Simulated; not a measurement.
# HoFe2O4, revPBE: a self-consistent calculation at fixed positions

Program: an electronic-structure code (development build), plane waves with its own PAW datasets. The cell is a known structure type with other elements put in, at an estimated volume. It was generated, and needn't be a real material.

## Input

Lengths are in Å, energies in eV and positions fractional. Keys for the starting density, mixing and convergence are left out.

```yaml
crystal:
  lattice:
    - [3.533504, 0.0, 0.0]
    - [-1.766752, 3.060106, 0.0]
    - [-1.766752, 1.020032, 8.541087]
  atoms:
    - { symbol: Ho, position: [0.0, 0.0, 0.0] }
    - { symbol: Fe, position: [0.215, 0.785, 0.645] }
    - { symbol: Fe, position: [0.785, 0.215, 0.355] }
    - { symbol: O, position: [0.2925, 0.7075, 0.8775] }
    - { symbol: O, position: [0.7075, 0.2925, 0.1225] }
    - { symbol: O, position: [0.1292, 0.8708, 0.3876] }
    - { symbol: O, position: [0.8708, 0.1292, 0.6124] }
kpoints:
  mp_grid: { grid: [6, 6, 2], shift: [0.0, 0.0, 0.0] }
magnetization:
  spin_polarized: false
scf:
  occupations: { method: fermi_dirac }
  lower_state_search: "off"
hamiltonian:
  pseudopotentials: { kind: paw }
  xc: revpbe
basis:
  ecutwfc: 420
```

## Result

- Free energy: -22568.1054 eV per cell, -3224.0151 eV per atom (its zero depends on the PAW datasets)
- Energy extrapolated to zero smearing: -22567.6521 eV per cell
- Valence electrons: 77
- k-points at the start of the run: 26
- Spin: not polarised

Electrons near each atom are the smooth valence density's integral over a sphere (radii in Å: Ho 1.40, Fe 1.40, O 0.95). The spheres may overlap, only waves up to 11 Å⁻¹ are summed, and the values aren't ionic charges.

| Atom | Electrons |
|---|---|
| Ho 1 | 19.08 |
| Fe 2 | 15.63 |
| Fe 3 | 15.63 |
| O 4 | 5.68 |
| O 5 | 5.68 |
| O 6 | 5.57 |
| O 7 | 5.57 |

Long-wave Fourier components of the smooth valence density, as its integral over the cell times exp(-iG·r), in electrons:

| h k l | d, Å | Re | Im |
|---|---|---|---|
| 0 0 1 | 8.541 | 0.52 | 0.00 |
| 0 0 2 | 4.271 | 11.8 | 0.00 |
| 0 1 0 | 3.038 | 22.4 | 0.00 |
| 1 0 0 | 3.038 | 22.4 | 0.00 |
| 1 -1 -1 | 3.038 | 22.4 | 0.00 |
| 1 0 -1 | 2.976 | -15.2 | 0.00 |
| 1 -1 0 | 2.976 | -15.2 | 0.00 |
| 0 1 1 | 2.976 | -15.2 | 0.00 |
| 0 0 3 | 2.847 | 31.9 | 0.00 |
| 1 0 1 | 2.761 | 22.4 | 0.00 |
| 1 -1 -2 | 2.761 | 22.4 | 0.00 |
| 0 1 -1 | 2.761 | 22.4 | 0.00 |
| 0 1 2 | 2.627 | 18.1 | 0.00 |
| 1 0 -2 | 2.627 | 18.1 | 0.00 |

This state isn't known to be the ground state.
